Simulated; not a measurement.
# Nd8P6, r2SCAN: a self-consistent calculation at fixed positions

Program: an electronic-structure code (development build), plane waves with its own PAW datasets. The cell is a known structure type with other elements put in, at an estimated volume. It was generated, and needn't be a real material.

## Input

Lengths are in Å, energies in eV and positions fractional. Keys for the starting density, mixing and convergence are left out.

```yaml
crystal:
  lattice:
    - [6.419234, 3.706146, 2.56522]
    - [-6.419234, 3.706146, 2.56522]
    - [0.0, 0.0, 7.695659]
  atoms:
    - { symbol: Nd, position: [0.0, 0.0, 0.3819] }
    - { symbol: Nd, position: [0.0, 0.0, 0.8819] }
    - { symbol: Nd, position: [0.1383, 0.6352, 0.1094] }
    - { symbol: Nd, position: [0.3648, 0.5031, 0.7446] }
    - { symbol: Nd, position: [0.4969, 0.8617, 0.2477] }
    - { symbol: Nd, position: [0.8617, 0.4969, 0.7477] }
    - { symbol: Nd, position: [0.6352, 0.1383, 0.6094] }
    - { symbol: Nd, position: [0.5031, 0.3648, 0.2446] }
    - { symbol: P, position: [0.7592, 0.6375, 0.3631] }
    - { symbol: P, position: [0.3625, 0.1217, 0.0006] }
    - { symbol: P, position: [0.8783, 0.2408, 0.1223] }
    - { symbol: P, position: [0.2408, 0.8783, 0.6223] }
    - { symbol: P, position: [0.6375, 0.7592, 0.8631] }
    - { symbol: P, position: [0.1217, 0.3625, 0.5006] }
kpoints:
  mp_grid: { grid: [3, 3, 3], shift: [0.0, 0.0, 0.0] }
magnetization:
  spin_polarized: false
scf:
  occupations: { method: fermi_dirac }
  lower_state_search: standard
hamiltonian:
  pseudopotentials: { kind: paw }
  xc: r2scan
basis:
  ecutwfc: 500
```

## Result

- Free energy: -63315.0217 eV per cell, -4522.5015 eV per atom (its zero depends on the PAW datasets)
- Energy extrapolated to zero smearing: -63313.7270 eV per cell
- Valence electrons: 142
- k-points at the start of the run: 6
- Spin: not polarised

Electrons near each atom are the smooth valence density's integral over a sphere (radii in Å: Nd 1.40, P 1.39). The spheres may overlap, only waves up to 11 Å⁻¹ are summed, and the values aren't ionic charges.

| Atom | Electrons |
|---|---|
| Nd 1 | 11.53 |
| Nd 2 | 11.53 |
| Nd 3 | 11.51 |
| Nd 4 | 11.51 |
| Nd 5 | 11.51 |
| Nd 6 | 11.51 |
| Nd 7 | 11.51 |
| Nd 8 | 11.51 |
| P 9 | 4.51 |
| P 10 | 4.51 |
| P 11 | 4.51 |
| P 12 | 4.51 |
| P 13 | 4.51 |
| P 14 | 4.51 |

Long-wave Fourier components of the smooth valence density, as its integral over the cell times exp(-iG·r), in electrons:

| h k l | d, Å | Re | Im |
|---|---|---|---|
| 0 1 0 | 6.419 | 0.77 | 0.00 |
| 1 0 0 | 6.419 | 0.77 | 0.00 |
| 1 -1 0 | 6.419 | 0.77 | 0.00 |
| 1 1 0 | 3.706 | 13.7 | 8.17 |
| 1 -2 0 | 3.706 | 13.7 | 8.17 |
| 2 -1 0 | 3.706 | 13.7 | -8.17 |
| 0 1 -1 | 3.688 | -8.69 | 13.5 |
| 0 2 1 | 3.688 | 8.69 | 13.5 |
| 1 0 -1 | 3.688 | 8.69 | -13.5 |
| 2 0 1 | 3.688 | -8.69 | -13.5 |
| 1 -2 -1 | 3.688 | -8.69 | 13.5 |
| 2 -1 1 | 3.688 | 8.69 | 13.5 |
| 0 1 2 | 3.636 | 12.2 | 8.98 |
| 1 0 2 | 3.636 | 12.2 | 8.98 |

This state isn't known to be the ground state.
